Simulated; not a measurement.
# AuYb, r2SCAN: a self-consistent calculation at fixed positions

Program: an electronic-structure code (development build), plane waves with its own PAW datasets. The cell matches entry 2310080 of the Crystallography Open Database, at 1.020 times its volume per atom.

## Input

Lengths are in Å, energies in eV and positions fractional. Keys for the starting density, mixing and convergence are left out.

```yaml
crystal:
  lattice:
    - [3.58702586, 0.0, 0.0]
    - [0.0, 3.58702586, 0.0]
    - [0.0, 0.0, 3.58702586]
  atoms:
    - { symbol: Au, position: [0.0, 0.0, 0.0] }
    - { symbol: Yb, position: [0.5, 0.5, 0.5] }
kpoints:
  mp_grid: { grid: [5, 5, 5], shift: [0.0, 0.0, 0.0] }
magnetization:
  spin_polarized: false
scf:
  occupations: { method: fermi_dirac }
  lower_state_search: standard
hamiltonian:
  pseudopotentials: { kind: paw }
  xc: r2scan
basis:
  ecutwfc: 500
```

## Result

- Free energy: -26971.2198 eV per cell, -13485.6099 eV per atom (its zero depends on the PAW datasets)
- Energy extrapolated to zero smearing: -26971.1672 eV per cell
- Valence electrons: 43
- k-points at the start of the run: 10
- Spin: not polarised

Electrons near each atom are the smooth valence density's integral over a sphere (radii in Å: Au 1.40, Yb 1.40). The spheres may overlap, only waves up to 11 Å⁻¹ are summed, and the values aren't ionic charges.

| Atom | Electrons |
|---|---|
| Au 1 | 17.92 |
| Yb 2 | 22.04 |

Long-wave Fourier components of the smooth valence density, as its integral over the cell times exp(-iG·r), in electrons:

| h k l | d, Å | Re | Im |
|---|---|---|---|
| 0 0 1 | 3.587 | -4.55 | 0.00 |
| 0 1 0 | 3.587 | -4.55 | 0.00 |
| 1 0 0 | 3.587 | -4.55 | 0.00 |
| 0 1 1 | 2.536 | 24.6 | 0.00 |
| 0 1 -1 | 2.536 | 24.6 | 0.00 |
| 1 0 1 | 2.536 | 24.6 | 0.00 |
| 1 0 -1 | 2.536 | 24.6 | 0.00 |
| 1 1 0 | 2.536 | 24.6 | 0.00 |
| 1 -1 0 | 2.536 | 24.6 | 0.00 |
| 1 1 1 | 2.071 | -5.04 | 0.00 |
| 1 1 -1 | 2.071 | -5.04 | 0.00 |
| 1 -1 1 | 2.071 | -5.04 | 0.00 |
| 1 -1 -1 | 2.071 | -5.04 | 0.00 |
| 0 0 2 | 1.794 | 16.2 | 0.00 |

This state isn't known to be the ground state.
